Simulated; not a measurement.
# MgN2Be2, r2SCAN: a self-consistent calculation at fixed positions

Program: an electronic-structure code (development build), plane waves with its own PAW datasets. The cell is strained, with displaced atoms. It was generated, and needn't be a real material.

## Input

Lengths are in Å, energies in eV and positions fractional. Keys for the starting density, mixing and convergence are left out.

```yaml
crystal:
  lattice:
    - [1.355585, 2.494113, -0.074498]
    - [-1.580914, 2.624207, -0.107149]
    - [0.056214, -0.180556, 4.834162]
  atoms:
    - { symbol: Mg, position: [0.01179, 0.988441, 0.996867] }
    - { symbol: "N", position: [0.328383, 0.322293, 0.284073] }
    - { symbol: "N", position: [0.651337, 0.665793, 0.716029] }
    - { symbol: Be, position: [0.3317, 0.325033, 0.602132] }
    - { symbol: Be, position: [0.670925, 0.649587, 0.381039] }
kpoints:
  mp_grid: { grid: [7, 7, 4], shift: [0.5, 0.5, 0.0] }
magnetization:
  spin_polarized: false
scf:
  occupations: { method: fermi_dirac }
  lower_state_search: "off"
hamiltonian:
  pseudopotentials: { kind: paw }
  xc: r2scan
basis:
  ecutwfc: 500
```

## Result

- Free energy: -2888.0738 eV per cell, -577.6148 eV per atom (its zero depends on the PAW datasets)
- Energy extrapolated to zero smearing: -2888.0738 eV per cell
- Valence electrons: 24
- k-points at the start of the run: 99
- Spin: not polarised

Electrons near each atom are the smooth valence density's integral over a sphere (radii in Å: Mg 1.40, N 1.02, Be 1.31). The spheres may overlap, only waves up to 11 Å⁻¹ are summed, and the values aren't ionic charges.

| Atom | Electrons |
|---|---|
| Mg 1 | 9.80 |
| N 2 | 5.31 |
| N 3 | 5.25 |
| Be 4 | 4.29 |
| Be 5 | 4.19 |

Long-wave Fourier components of the smooth valence density, as the integral over the cell of the density times exp(-iG·r), in electrons:

| h k l | d, Å | Re | Im |
|---|---|---|---|
| 0 0 1 | 4.824 | 4.68 | 0.09 |
| 0 1 0 | 2.639 | 3.21 | 0.33 |
| 1 1 0 | 2.547 | 3.14 | -0.34 |
| 1 0 0 | 2.448 | 3.06 | -0.70 |
| 0 0 2 | 2.412 | 1.30 | 0.28 |
| 0 1 -1 | 2.369 | 11.8 | 0.54 |
| 1 1 -1 | 2.321 | 2.74 | -0.56 |
| 0 1 1 | 2.265 | 2.59 | 0.50 |
| 1 0 -1 | 2.200 | 10.8 | -0.25 |
| 1 1 1 | 2.189 | 10.8 | 0.59 |
| 1 0 1 | 2.166 | 2.87 | -0.53 |
| 0 1 -2 | 1.830 | 5.69 | 0.21 |
| 1 1 -2 | 1.817 | 8.16 | 0.09 |
| 0 1 2 | 1.735 | 7.65 | 0.66 |

This state isn't known to be the ground state.
